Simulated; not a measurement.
# H2BaGa2, a composed functional: a self-consistent calculation at fixed positions

Program: an electronic-structure code (development build), plane waves with its own PAW datasets. The cell matches entry 4123998 of the Crystallography Open Database, at 0.988 times its volume per atom.

## Input

Lengths are in Å, energies in eV and positions fractional. Keys for the starting density, mixing and convergence are left out.

```yaml
crystal:
  lattice:
    - [2.255005, 3.905781, 0.0]
    - [-2.255005, 3.905781, 0.0]
    - [0.0, 0.0, 4.87899]
  atoms:
    - { symbol: H, position: [0.3333, 0.3334, 0.1232] }
    - { symbol: H, position: [0.6667, 0.6666, 0.8768] }
    - { symbol: Ba, position: [0.0, 0.0, 0.0] }
    - { symbol: Ga, position: [0.3333, 0.3334, 0.468] }
    - { symbol: Ga, position: [0.6667, 0.6666, 0.532] }
kpoints:
  mp_grid: { grid: [5, 5, 4], shift: [0.0, 0.0, 0.0] }
magnetization:
  spin_polarized: false
scf:
  occupations: { method: fermi_dirac, width: 0.0228 }
  lower_state_search: "off"
hamiltonian:
  pseudopotentials: { kind: paw }
  xc: { exchange: r2scan, correlation: pbe }
basis:
  ecutwfc: 500
```

## Result

- Free energy: -13578.1779 eV per cell, -2715.6356 eV per atom (its zero depends on the PAW datasets)
- Energy extrapolated to zero smearing: -13578.1769 eV per cell
- Valence electrons: 38
- k-points at the start of the run: 33
- Spin: not polarised

Electrons near each atom are the smooth valence density's integral over a sphere (radii in Å: H 0.66, Ba 1.40, Ga 1.40). The spheres may overlap, only waves up to 11 Å⁻¹ are summed, and the values aren't ionic charges.

| Atom | Electrons |
|---|---|
| H 1 | 0.69 |
| H 2 | 0.69 |
| Ba 3 | 7.36 |
| Ga 4 | 12.15 |
| Ga 5 | 12.15 |

Long-wave Fourier components of the smooth valence density, as its integral over the cell times exp(-iG·r), in electrons:

| h k l | d, Å | Re | Im |
|---|---|---|---|
| 0 0 1 | 4.879 | -14.3 | 0.00 |
| 0 1 0 | 3.906 | -6.15 | 0.00 |
| 1 1 0 | 3.906 | -6.14 | 0.00 |
| 1 0 0 | 3.906 | -6.14 | 0.00 |
| 0 1 1 | 3.049 | 7.90 | 0.00 |
| 0 1 -1 | 3.049 | 16.0 | 0.00 |
| 1 1 1 | 3.049 | 16.0 | 0.00 |
| 1 1 -1 | 3.049 | 7.88 | 0.00 |
| 1 0 1 | 3.049 | 7.88 | 0.00 |
| 1 0 -1 | 3.049 | 16.0 | 0.00 |
| 0 0 2 | 2.439 | 17.0 | 0.00 |
| 1 2 0 | 2.255 | 17.8 | 0.00 |
| 1 -1 0 | 2.255 | 17.8 | 0.00 |
| 2 1 0 | 2.255 | 17.8 | 0.00 |

This state isn't known to be the ground state.
